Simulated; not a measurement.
# Ge2BLi4, PBE0: a self-consistent calculation at fixed positions

Program: an electronic-structure code (development build), plane waves with its own PAW datasets. The cell matches entry 2020535 of the Crystallography Open Database, at 1.035 times its volume per atom.

## Input

Lengths are in Å, energies in eV and positions fractional. Keys for the starting density, mixing and convergence are left out.

```yaml
crystal:
  lattice:
    - [4.511334, 0.0, 0.0]
    - [-2.255667, 3.906937, 0.0]
    - [-2.255667, 1.302312, 6.17644]
  atoms:
    - { symbol: Ge, position: [0.40695, 0.59305, 0.22085] }
    - { symbol: Ge, position: [0.26645, 0.73355, 0.79935] }
    - { symbol: B, position: [0.1244, 0.8756, 0.3732] }
    - { symbol: Li, position: [0.836, 0.164, 0.508] }
    - { symbol: Li, position: [0.7006, 0.2994, 0.1018] }
    - { symbol: Li, position: [0.9967, 0.0033, 0.9901] }
    - { symbol: Li, position: [0.541, 0.459, 0.623] }
kpoints:
  mp_grid: { grid: [3, 3, 2], shift: [0, 0, 0] }
magnetization:
  spin_polarized: false
scf:
  occupations: { method: fermi_dirac, width: 0.1006 }
hamiltonian:
  pseudopotentials: { kind: paw }
  xc: pbe0
basis:
  ecutwfc: 420
```

## Result

The hybrid ran on the mesh above. Its free energy and density were then corrected to a 5×5×3 mesh, by adding the change that a PBE run showed between the two meshes.

- Free energy: -9565.3623 eV per cell, -1366.4803 eV per atom (its zero depends on the PAW datasets)
- Valence electrons: 43
- k-points at the start of the run: 8
- Spin: not polarised

Electrons near each atom are the smooth valence density's integral over a sphere (radii in Å: Ge 1.40, B 1.15, Li 1.40). The spheres may overlap, only waves up to 11 Å⁻¹ are summed, and the values aren't ionic charges.

| Atom | Electrons |
|---|---|
| Ge 1 | 12.81 |
| Ge 2 | 12.79 |
| B 3 | 2.17 |
| Li 4 | 2.60 |
| Li 5 | 2.71 |
| Li 6 | 2.76 |
| Li 7 | 2.73 |

Long-wave Fourier components of the smooth valence density, as its integral over the cell times exp(-iG·r), in electrons:

| h k l | d, Å | Re | Im |
|---|---|---|---|
| 0 0 1 | 6.176 | 4.65 | -1.53 |
| 0 1 0 | 3.823 | -8.41 | 13.8 |
| 1 0 0 | 3.823 | -8.41 | -13.8 |
| 1 -1 -1 | 3.823 | -8.42 | 13.9 |
| 1 0 -1 | 3.600 | -5.01 | -9.93 |
| 1 -1 0 | 3.600 | -4.98 | 9.92 |
| 0 1 1 | 3.600 | -5.01 | 9.93 |
| 0 0 2 | 3.088 | -12.9 | -0.01 |
| 0 1 -1 | 2.986 | 3.23 | -1.81 |
| 1 0 1 | 2.986 | 3.23 | 1.81 |
| 1 -1 -2 | 2.986 | 3.17 | -1.84 |
| 0 1 2 | 2.689 | 3.88 | -8.75 |
| 1 0 -2 | 2.689 | 3.88 | 8.75 |
| 1 -1 1 | 2.689 | 3.88 | -8.76 |

This state isn't known to be the ground state.
